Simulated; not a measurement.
# GeSiZn2Na4S8, r2SCAN: a self-consistent calculation at fixed positions

Program: an electronic-structure code (development build), plane waves with its own PAW datasets. The cell is a crystal's, with a point defect. It was generated, and needn't be a real material.

## Input

Lengths are in Å, energies in eV and positions fractional. Keys for the starting density, mixing and convergence are left out.

```yaml
crystal:
  lattice:
    - [7.929578, -0.019661, 0.00169]
    - [-0.015342, 6.212079, -0.015897]
    - [0.008065, -0.01519, 5.925583]
  atoms:
    - { symbol: Ge, position: [0.250828, 0.683687, 0.006552] }
    - { symbol: Si, position: [0.752363, 0.314287, 0.504367] }
    - { symbol: Zn, position: [0.005364, 0.18039, 0.00095] }
    - { symbol: Zn, position: [0.493697, 0.813977, 0.501294] }
    - { symbol: Na, position: [0.25167, 0.314044, 0.488056] }
    - { symbol: Na, position: [0.747091, 0.681629, 0.980909] }
    - { symbol: Na, position: [0.992327, 0.817818, 0.501408] }
    - { symbol: Na, position: [0.488479, 0.178875, 0.004154] }
    - { symbol: S, position: [0.224532, 0.377519, 0.927871] }
    - { symbol: S, position: [0.717864, 0.611549, 0.419707] }
    - { symbol: S, position: [0.277931, 0.69581, 0.328768] }
    - { symbol: S, position: [0.770406, 0.298349, 0.834441] }
    - { symbol: S, position: [0.051146, 0.849764, 0.918394] }
    - { symbol: S, position: [0.546951, 0.156574, 0.418249] }
    - { symbol: S, position: [0.450907, 0.799998, 0.865373] }
    - { symbol: S, position: [0.94958, 0.208336, 0.365371] }
kpoints:
  mp_grid: { grid: [3, 3, 3], shift: [0.5, 0.0, 0.5] }
magnetization:
  spin_polarized: false
scf:
  occupations: { method: fermi_dirac, width: 0.0668 }
  lower_state_search: "off"
hamiltonian:
  pseudopotentials: { kind: paw }
  xc: r2scan
basis:
  ecutwfc: 500
```

## Result

- Free energy: -24803.9965 eV per cell, -1550.2498 eV per atom (its zero depends on the PAW datasets)
- Energy extrapolated to zero smearing: -24803.9965 eV per cell
- Valence electrons: 126
- k-points at the start of the run: 14
- Spin: not polarised

Electrons near each atom are the smooth valence density's integral over a sphere (radii in Å: Ge 1.40, Si 1.40, Zn 1.40, Na 1.40, S 1.32). The spheres may overlap, only waves up to 11 Å⁻¹ are summed, and the values aren't ionic charges.

| Atom | Electrons |
|---|---|
| Ge 1 | 14.97 |
| Si 2 | 5.39 |
| Zn 3 | 11.98 |
| Zn 4 | 11.97 |
| Na 5 | 8.47 |
| Na 6 | 8.45 |
| Na 7 | 8.51 |
| Na 8 | 8.59 |
| S 9 | 5.87 |
| S 10 | 5.77 |
| S 11 | 5.95 |
| S 12 | 5.75 |
| S 13 | 5.87 |
| S 14 | 5.76 |
| S 15 | 5.91 |
| S 16 | 5.83 |

Long-wave Fourier components of the smooth valence density, as its integral over the cell times exp(-iG·r), in electrons:

| h k l | d, Å | Re | Im |
|---|---|---|---|
| 1 0 0 | 7.929 | -0.80 | -10.8 |
| 0 1 0 | 6.212 | 0.79 | 8.37 |
| 0 0 1 | 5.926 | 9.77 | -0.50 |
| 1 -1 0 | 4.902 | -4.93 | 11.2 |
| 1 1 0 | 4.878 | 5.79 | -5.17 |
| 1 0 1 | 4.750 | 6.14 | -7.16 |
| 1 0 -1 | 4.743 | 10.7 | -6.90 |
| 0 1 -1 | 4.299 | -2.02 | -3.84 |
| 0 1 1 | 4.277 | -4.14 | -2.73 |
| 2 0 0 | 3.965 | 4.27 | 1.60 |
| 1 -1 1 | 3.786 | -3.35 | 1.36 |
| 1 1 -1 | 3.772 | 8.66 | 1.64 |
| 1 -1 -1 | 3.768 | -6.32 | 0.58 |
| 1 1 1 | 3.761 | 11.6 | -0.15 |

This state isn't known to be the ground state.
